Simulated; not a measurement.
# SeCs2Hg6, HSE06: a self-consistent calculation at fixed positions

Program: an electronic-structure code (development build), plane waves with its own PAW datasets. The cell is a known structure type with other elements put in, at an estimated volume. It was generated, and needn't be a real material.

## Input

Lengths are in Å, energies in eV and positions fractional. Keys for the starting density, mixing and convergence are left out.

```yaml
crystal:
  lattice:
    - [0.0, 5.124639, 5.124639]
    - [5.124639, 0.0, 5.124639]
    - [5.124639, 5.124639, 0.0]
  atoms:
    - { symbol: Se, position: [0.0, 0.0, 0.0] }
    - { symbol: Cs, position: [0.25, 0.25, 0.25] }
    - { symbol: Cs, position: [0.75, 0.75, 0.75] }
    - { symbol: Hg, position: [0.765, 0.235, 0.235] }
    - { symbol: Hg, position: [0.235, 0.765, 0.235] }
    - { symbol: Hg, position: [0.235, 0.765, 0.765] }
    - { symbol: Hg, position: [0.765, 0.235, 0.765] }
    - { symbol: Hg, position: [0.235, 0.235, 0.765] }
    - { symbol: Hg, position: [0.765, 0.765, 0.235] }
kpoints:
  mp_grid: { grid: [2, 2, 2], shift: [0, 0, 0] }
magnetization:
  spin_polarized: false
scf:
  occupations: { method: fermi_dirac }
hamiltonian:
  pseudopotentials: { kind: paw }
  xc: hse06
basis:
  ecutwfc: 420
```

## Result

The hybrid ran on the mesh above. Its free energy and density were then corrected to a 3×3×3 mesh, by adding the change that a PBE run showed between the two meshes.

- Free energy: -99717.5461 eV per cell, -11079.7273 eV per atom (its zero depends on the PAW datasets)
- Valence electrons: 154
- k-points at the start of the run: 3
- Spin: not polarised

Electrons near each atom are the smooth valence density's integral over a sphere (radii in Å: Se 1.40, Cs 1.40, Hg 1.40). The spheres may overlap, only waves up to 11 Å⁻¹ are summed, and the values aren't ionic charges.

| Atom | Electrons |
|---|---|
| Se 1 | 15.88 |
| Cs 2 | 6.73 |
| Cs 3 | 6.73 |
| Hg 4 | 18.68 |
| Hg 5 | 18.68 |
| Hg 6 | 18.68 |
| Hg 7 | 18.68 |
| Hg 8 | 18.68 |
| Hg 9 | 18.68 |

Long-wave Fourier components of the smooth valence density, as its integral over the cell times exp(-iG·r), in electrons:

| h k l | d, Å | Re | Im |
|---|---|---|---|
| 0 1 0 | 5.917 | 23.9 | 0.00 |
| 1 0 0 | 5.917 | 23.9 | 0.00 |
| 1 1 1 | 5.917 | 23.9 | 0.00 |
| 0 0 1 | 5.917 | 23.9 | 0.00 |
| 0 1 1 | 5.125 | 36.3 | 0.00 |
| 1 0 1 | 5.125 | 36.3 | 0.00 |
| 1 1 0 | 5.125 | 36.3 | 0.00 |
| 1 -1 0 | 3.624 | -7.31 | 0.00 |
| 0 1 -1 | 3.624 | -7.31 | 0.00 |
| 1 0 -1 | 3.624 | -7.31 | 0.00 |
| 1 2 1 | 3.624 | -7.31 | 0.00 |
| 2 1 1 | 3.624 | -7.31 | 0.00 |
| 1 1 2 | 3.624 | -7.31 | 0.00 |
| 0 2 1 | 3.090 | 8.76 | 0.00 |

This state isn't known to be the ground state.
